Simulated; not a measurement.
# Ir2Ti2Sr, r2SCAN0: a self-consistent calculation at fixed positions

Program: an electronic-structure code (development build), plane waves with its own PAW datasets. The cell is a known structure type with other elements put in, at an estimated volume. It was generated, and needn't be a real material.

## Input

Lengths are in Å, energies in eV and positions fractional. Keys for the starting density, mixing and convergence are left out.

```yaml
crystal:
  lattice:
    - [0.0, 4.119145, 0.0]
    - [4.119145, 0.0, 0.0]
    - [2.059573, 2.059573, -5.970406]
  atoms:
    - { symbol: Ir, position: [0.75, 0.25, 0.5] }
    - { symbol: Ir, position: [0.25, 0.75, 0.5] }
    - { symbol: Ti, position: [0.375, 0.375, 0.25] }
    - { symbol: Ti, position: [0.625, 0.625, 0.75] }
    - { symbol: Sr, position: [0.0, 0.0, 0.0] }
kpoints:
  mp_grid: { grid: [3, 3, 2], shift: [0, 0, 0] }
magnetization:
  spin_polarized: false
scf:
  occupations: { method: cold, width: 0.062 }
hamiltonian:
  pseudopotentials: { kind: paw }
  xc: r2scan0
basis:
  ecutwfc: 500
```

## Result

The hybrid ran on the mesh above. Its free energy and density were then corrected to a 5×5×3 mesh, by adding the change that an r2SCAN run showed between the two meshes.

- Free energy: -32451.6229 eV per cell, -6490.3246 eV per atom (its zero depends on the PAW datasets)
- Valence electrons: 68
- k-points at the start of the run: 8
- Spin: not polarised

Electrons near each atom are the smooth valence density's integral over a sphere (radii in Å: Ir 1.40, Ti 1.40, Sr 1.40). The spheres may overlap, only waves up to 11 Å⁻¹ are summed, and the values aren't ionic charges.

| Atom | Electrons |
|---|---|
| Ir 1 | 16.09 |
| Ir 2 | 16.09 |
| Ti 3 | 11.05 |
| Ti 4 | 11.05 |
| Sr 5 | 8.11 |

Long-wave Fourier components of the smooth valence density, as its integral over the cell times exp(-iG·r), in electrons:

| h k l | d, Å | Re | Im |
|---|---|---|---|
| 0 0 1 | 5.970 | -21.7 | 0.00 |
| 0 1 0 | 3.894 | -6.20 | 0.00 |
| 1 0 0 | 3.894 | -6.20 | 0.00 |
| 0 1 1 | 3.894 | -6.20 | 0.00 |
| 1 0 1 | 3.894 | -6.20 | 0.00 |
| 0 0 2 | 2.985 | 10.2 | 0.00 |
| 1 1 1 | 2.913 | -0.77 | 0.00 |
| 1 -1 0 | 2.913 | -0.77 | 0.00 |
| 0 1 2 | 2.862 | 14.1 | 0.00 |
| 0 1 -1 | 2.862 | 14.1 | 0.00 |
| 1 0 2 | 2.862 | 14.1 | 0.00 |
| 1 0 -1 | 2.862 | 14.1 | 0.00 |
| 1 1 0 | 2.618 | 20.9 | 0.00 |
| 1 1 2 | 2.618 | 20.9 | 0.00 |

This state isn't known to be the ground state.
